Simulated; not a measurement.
# YNb6Sn6, r2SCAN: a self-consistent calculation at fixed positions

Program: an electronic-structure code (development build), plane waves with its own PAW datasets. The cell is disordered. It was generated, and needn't be a real material.

## Input

Lengths are in Å, energies in eV and positions fractional. Keys for the starting density, mixing and convergence are left out.

```yaml
crystal:
  lattice:
    - [7.29726, 0.024764, -0.196322]
    - [-0.346201, 6.453708, 0.200974]
    - [-0.557421, 2.038087, 6.482735]
  atoms:
    - { symbol: "Y", position: [0.266981, 0.750632, 0.722782] }
    - { symbol: Nb, position: [0.018295, 0.716141, 0.074809] }
    - { symbol: Nb, position: [0.343732, 0.151886, 0.247905] }
    - { symbol: Nb, position: [0.654051, 0.317072, 0.474959] }
    - { symbol: Nb, position: [0.017499, 0.149111, 0.465601] }
    - { symbol: Nb, position: [0.476093, 0.121768, 0.864847] }
    - { symbol: Nb, position: [0.610173, 0.65089, 0.052097] }
    - { symbol: Sn, position: [0.780888, 0.419368, 0.84006] }
    - { symbol: Sn, position: [0.931122, 0.639045, 0.485555] }
    - { symbol: Sn, position: [0.732028, 0.862824, 0.654542] }
    - { symbol: Sn, position: [0.799216, 0.029048, 0.147911] }
    - { symbol: Sn, position: [0.104275, 0.239833, 0.844991] }
    - { symbol: Sn, position: [0.490554, 0.725432, 0.397184] }
kpoints:
  mp_grid: { grid: [3, 3, 3], shift: [0.5, 0.0, 0.5] }
magnetization:
  spin_polarized: false
scf:
  occupations: { method: fermi_dirac }
  lower_state_search: "off"
hamiltonian:
  pseudopotentials: { kind: paw }
  xc: r2scan
basis:
  ecutwfc: 500
```

## Result

- Free energy: -67463.4214 eV per cell, -5189.4940 eV per atom (its zero depends on the PAW datasets)
- Energy extrapolated to zero smearing: -67463.2075 eV per cell
- Valence electrons: 173
- k-points at the start of the run: 14
- Spin: not polarised

Electrons near each atom are the smooth valence density's integral over a sphere (radii in Å: Y 1.40, Nb 1.40, Sn 1.40). The spheres may overlap, only waves up to 11 Å⁻¹ are summed, and the values aren't ionic charges.

| Atom | Electrons |
|---|---|
| Y 1 | 8.96 |
| Nb 2 | 11.11 |
| Nb 3 | 11.11 |
| Nb 4 | 11.36 |
| Nb 5 | 11.24 |
| Nb 6 | 11.23 |
| Nb 7 | 11.31 |
| Sn 8 | 12.68 |
| Sn 9 | 12.58 |
| Sn 10 | 12.60 |
| Sn 11 | 12.51 |
| Sn 12 | 12.44 |
| Sn 13 | 12.52 |

Long-wave Fourier components of the smooth valence density, as its integral over the cell times exp(-iG·r), in electrons:

| h k l | d, Å | Re | Im |
|---|---|---|---|
| 1 0 0 | 7.258 | 2.27 | 27.2 |
| 0 0 1 | 6.402 | -3.53 | 5.63 |
| 0 1 0 | 6.098 | 7.90 | 3.30 |
| 0 1 1 | 5.389 | 7.59 | -12.2 |
| 1 0 -1 | 5.044 | -0.40 | -8.94 |
| 1 -1 0 | 4.708 | 4.86 | -4.90 |
| 1 1 0 | 4.631 | -11.2 | -11.9 |
| 1 0 1 | 4.590 | -2.29 | 1.55 |
| 1 -1 -1 | 4.537 | 0.37 | 6.88 |
| 1 1 1 | 4.143 | 1.18 | 0.06 |
| 0 1 -1 | 3.830 | -3.48 | 0.75 |
| 2 0 0 | 3.629 | 5.22 | -1.76 |
| 1 1 -1 | 3.454 | -13.7 | 8.55 |
| 1 -1 1 | 3.325 | 1.68 | -14.3 |

This state isn't known to be the ground state.
